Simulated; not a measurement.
# S4Ag4Cu4, r2SCAN +U: a self-consistent calculation at fixed positions

Program: an electronic-structure code (development build), plane waves with its own PAW datasets. The cell matches entry 8103391 of the Crystallography Open Database, at 1.004 times its volume per atom.

## Input

Lengths are in Å, energies in eV and positions fractional. Keys for the starting density, mixing and convergence are left out.

```yaml
crystal:
  lattice:
    - [4.06580511, 6.66952266, 0.0]
    - [2.03290255, -3.33476133, 0.0]
    - [0.0, 0.0, -8.00142433]
  atoms:
    - { symbol: S, position: [0.4, 0.2, 0.75] }
    - { symbol: S, position: [0.9, 0.2, 0.75] }
    - { symbol: S, position: [0.1, 0.8, 0.25] }
    - { symbol: S, position: [0.6, 0.8, 0.25] }
    - { symbol: Ag, position: [0.0, 0.0, 0.0] }
    - { symbol: Ag, position: [0.5, 0.0, 0.0] }
    - { symbol: Ag, position: [0.0, 0.0, 0.5] }
    - { symbol: Ag, position: [0.5, 0.0, 0.5] }
    - { symbol: Cu, position: [0.23, 0.54, 0.75] }
    - { symbol: Cu, position: [0.73, 0.54, 0.75] }
    - { symbol: Cu, position: [0.27, 0.46, 0.25] }
    - { symbol: Cu, position: [0.77, 0.46, 0.25] }
kpoints:
  mp_grid: { grid: [3, 5, 3], shift: [0.5, 0.0, 0.0] }
magnetization:
  spin_polarized: true
scf:
  occupations: { method: fermi_dirac }
hamiltonian:
  pseudopotentials: { kind: paw }
  xc: r2scan
  hubbard:
    projectors: all-electron-ortho-atomic
    sites: [{ species: Cu, l: d, u_eff: 4.78 }]
basis:
  ecutwfc: 500
```

## Result

- Free energy: -60564.5665 eV per cell, -5047.0472 eV per atom (its zero depends on the PAW datasets)
- Energy extrapolated to zero smearing: -60564.5663 eV per cell
- Valence electrons: 176
- k-points at the start of the run: 16
- Spin: collinear, with every site's spin moment under 0.01 μB

Electrons near each atom are the smooth valence density's integral over a sphere (radii in Å: S 1.32, Ag 1.40, Cu 1.40). The spheres may overlap, only waves up to 11 Å⁻¹ are summed, and the values aren't ionic charges.

| Atom | Electrons |
|---|---|
| S 1 | 5.56 |
| S 2 | 5.56 |
| S 3 | 5.56 |
| S 4 | 5.56 |
| Ag 5 | 18.09 |
| Ag 6 | 18.09 |
| Ag 7 | 18.09 |
| Ag 8 | 18.09 |
| Cu 9 | 18.76 |
| Cu 10 | 18.76 |
| Cu 11 | 18.76 |
| Cu 12 | 18.76 |

Long-wave Fourier components of the smooth valence density, as its integral over the cell times exp(-iG·r), in electrons:

| h k l | d, Å | Re | Im |
|---|---|---|---|
| 0 0 2 | 4.001 | -20.5 | 0.00 |
| 2 0 0 | 3.472 | -0.51 | 0.00 |
| 0 1 0 | 3.472 | -0.51 | 0.00 |
| 2 -1 0 | 3.335 | 97.7 | 0.00 |
| 2 0 1 | 3.185 | 3.99 | 0.00 |
| 2 0 -1 | 3.185 | -3.99 | 0.00 |
| 0 1 1 | 3.185 | -3.98 | 0.00 |
| 0 1 -1 | 3.185 | 3.98 | 0.00 |
| 2 -1 1 | 3.078 | -34.9 | 0.00 |
| 2 -1 -1 | 3.078 | 34.9 | 0.00 |
| 2 0 2 | 2.622 | 96.1 | 0.00 |
| 2 0 -2 | 2.622 | 96.1 | 0.00 |
| 0 1 2 | 2.622 | 96.1 | 0.00 |
| 0 1 -2 | 2.622 | 96.1 | 0.00 |

This state isn't known to be the ground state.
